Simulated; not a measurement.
# Cu4Sb2, a composed functional: a self-consistent calculation at fixed positions

Program: an electronic-structure code (development build), plane waves with its own PAW datasets. The cell is a known structure type with other elements put in, at an estimated volume. It was generated, and needn't be a real material.

## Input

Lengths are in Å, energies in eV and positions fractional. Keys for the starting density, mixing and convergence are left out.

```yaml
crystal:
  lattice:
    - [2.215725, 3.837745, 0.0]
    - [-2.215725, 3.837745, 0.0]
    - [0.0, 0.0, 5.399923]
  atoms:
    - { symbol: Cu, position: [0.3333, 0.3334, 0.25] }
    - { symbol: Cu, position: [0.6666, 0.6667, 0.75] }
    - { symbol: Cu, position: [0.0, 0.0, 0.0] }
    - { symbol: Cu, position: [0.0, 0.0, 0.5] }
    - { symbol: Sb, position: [0.3333, 0.3334, 0.75] }
    - { symbol: Sb, position: [0.6666, 0.6667, 0.25] }
kpoints:
  mp_grid: { grid: [5, 5, 4], shift: [0.0, 0.0, 0.5] }
magnetization:
  spin_polarized: false
scf:
  occupations: { method: fermi_dirac, width: 0.054 }
  lower_state_search: "off"
hamiltonian:
  pseudopotentials: { kind: paw }
  xc: { exchange: r2scan, correlation: pbesol }
basis:
  ecutwfc: 500
```

## Result

- Free energy: -39558.4975 eV per cell, -6593.0829 eV per atom (its zero depends on the PAW datasets)
- Energy extrapolated to zero smearing: -39558.4813 eV per cell
- Valence electrons: 106
- k-points at the start of the run: 18
- Spin: not polarised

Electrons near each atom are the smooth valence density's integral over a sphere (radii in Å: Cu 1.40, Sb 1.40). The spheres may overlap, only waves up to 11 Å⁻¹ are summed, and the values aren't ionic charges.

| Atom | Electrons |
|---|---|
| Cu 1 | 18.81 |
| Cu 2 | 18.81 |
| Cu 3 | 18.45 |
| Cu 4 | 18.45 |
| Sb 5 | 13.30 |
| Sb 6 | 13.30 |

Long-wave Fourier components of the smooth valence density, as the integral over the cell of the density times exp(-iG·r), in electrons:

| h k l | d, Å | Re | Im |
|---|---|---|---|
| 0 1 0 | 3.838 | 5.41 | 0.01 |
| 1 0 0 | 3.838 | 5.41 | -0.01 |
| 1 1 0 | 3.838 | 5.42 | 0.00 |
| 0 1 1 | 3.128 | -9.84 | 0.00 |
| 0 1 -1 | 3.128 | 9.84 | 0.00 |
| 1 0 1 | 3.128 | -9.84 | 0.00 |
| 1 0 -1 | 3.128 | 9.84 | 0.00 |
| 1 1 1 | 3.128 | 9.84 | 0.00 |
| 1 1 -1 | 3.128 | -9.84 | 0.00 |
| 0 0 2 | 2.700 | -16.2 | 0.00 |
| 1 -1 0 | 2.216 | 62.4 | 0.02 |
| 1 2 0 | 2.216 | 62.4 | -0.01 |
| 2 1 0 | 2.216 | 62.4 | 0.01 |
| 0 1 2 | 2.208 | 43.4 | -0.01 |

This state isn't known to be the ground state.
